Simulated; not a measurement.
# NiO2Cu2, r2SCAN0: a self-consistent calculation at fixed positions

Program: an electronic-structure code (development build), plane waves with its own PAW datasets. The cell is a known structure type with other elements put in, then strained and with its atoms displaced. It was generated, and needn't be a real material.

## Input

Lengths are in Å, energies in eV and positions fractional. Keys for the starting density, mixing and convergence are left out.

```yaml
crystal:
  lattice:
    - [-0.015611, 2.635768, 0.006523]
    - [2.298098, -1.331404, 0.011601]
    - [-0.818509, 1.304419, -7.313672]
  atoms:
    - { symbol: Ni, position: [0.018066, 0.033739, 0.001104], spin: 2.0 }
    - { symbol: O, position: [0.362642, 0.628452, 0.874976], spin: 0.0 }
    - { symbol: O, position: [0.551902, 0.314942, 0.132213], spin: 0.0 }
    - { symbol: Cu, position: [0.765217, 0.176983, 0.636909], spin: 1.0 }
    - { symbol: Cu, position: [0.183864, 0.774817, 0.374938], spin: 1.0 }
kpoints:
  mp_grid: { grid: [5, 5, 2], shift: [0, 0, 0] }
magnetization:
  spin_polarized: true
scf:
  occupations: { method: fermi_dirac }
hamiltonian:
  pseudopotentials: { kind: paw }
  xc: r2scan0
basis:
  ecutwfc: 500
```

## Result

The hybrid ran on the mesh above. Its free energy and density were then corrected to a 8×8×3 mesh, by adding the change that an r2SCAN run showed between the two meshes.

- Free energy: -20233.2298 eV per cell, -4046.6460 eV per atom (its zero depends on the PAW datasets)
- Valence electrons: 68
- k-points at the start of the run: 26
- Spin: collinear
- Total spin moment of the cell: about 1.2 μB

Electrons near each atom are the smooth valence density's integral over a sphere (radii in Å: Ni 1.38, O 0.95, Cu 1.40). The spheres may overlap, only waves up to 11 Å⁻¹ are summed, and the values aren't ionic charges. The spin moments are the program's own, from other spheres that don't overlap.

| Atom | Electrons | Spin moment, μB |
|---|---|---|
| Ni 1 | 20.67 | 0.81 |
| O 2 | 5.97 | 0.07 |
| O 3 | 5.99 | 0.02 |
| Cu 4 | 18.65 | -0.01 |
| Cu 5 | 18.63 | -0.01 |

Long-wave Fourier components of the smooth valence density, as its integral over the cell times exp(-iG·r), in electrons:

| h k l | d, Å | Re | Im |
|---|---|---|---|
| 0 0 1 | 7.311 | 0.32 | 0.61 |
| 0 0 2 | 3.656 | 11.9 | -0.02 |
| 0 0 3 | 2.437 | 26.5 | -2.13 |
| 1 -1 1 | 2.284 | 10.9 | 0.56 |
| 0 1 0 | 2.275 | 14.9 | -1.95 |
| 1 0 0 | 2.263 | 12.0 | -1.86 |
| 0 1 -1 | 2.248 | -9.54 | -6.22 |
| 1 -1 0 | 2.247 | -9.83 | 0.94 |
| 1 0 1 | 2.221 | -11.6 | -4.30 |
| 1 -1 2 | 2.120 | 18.5 | -0.31 |
| 1 0 -1 | 2.108 | 17.2 | -0.52 |
| 0 1 1 | 2.103 | 15.9 | -2.03 |
| 0 1 -2 | 2.041 | 36.8 | 3.97 |
| 1 -1 -1 | 2.033 | 37.5 | 2.66 |

This state isn't known to be the ground state.
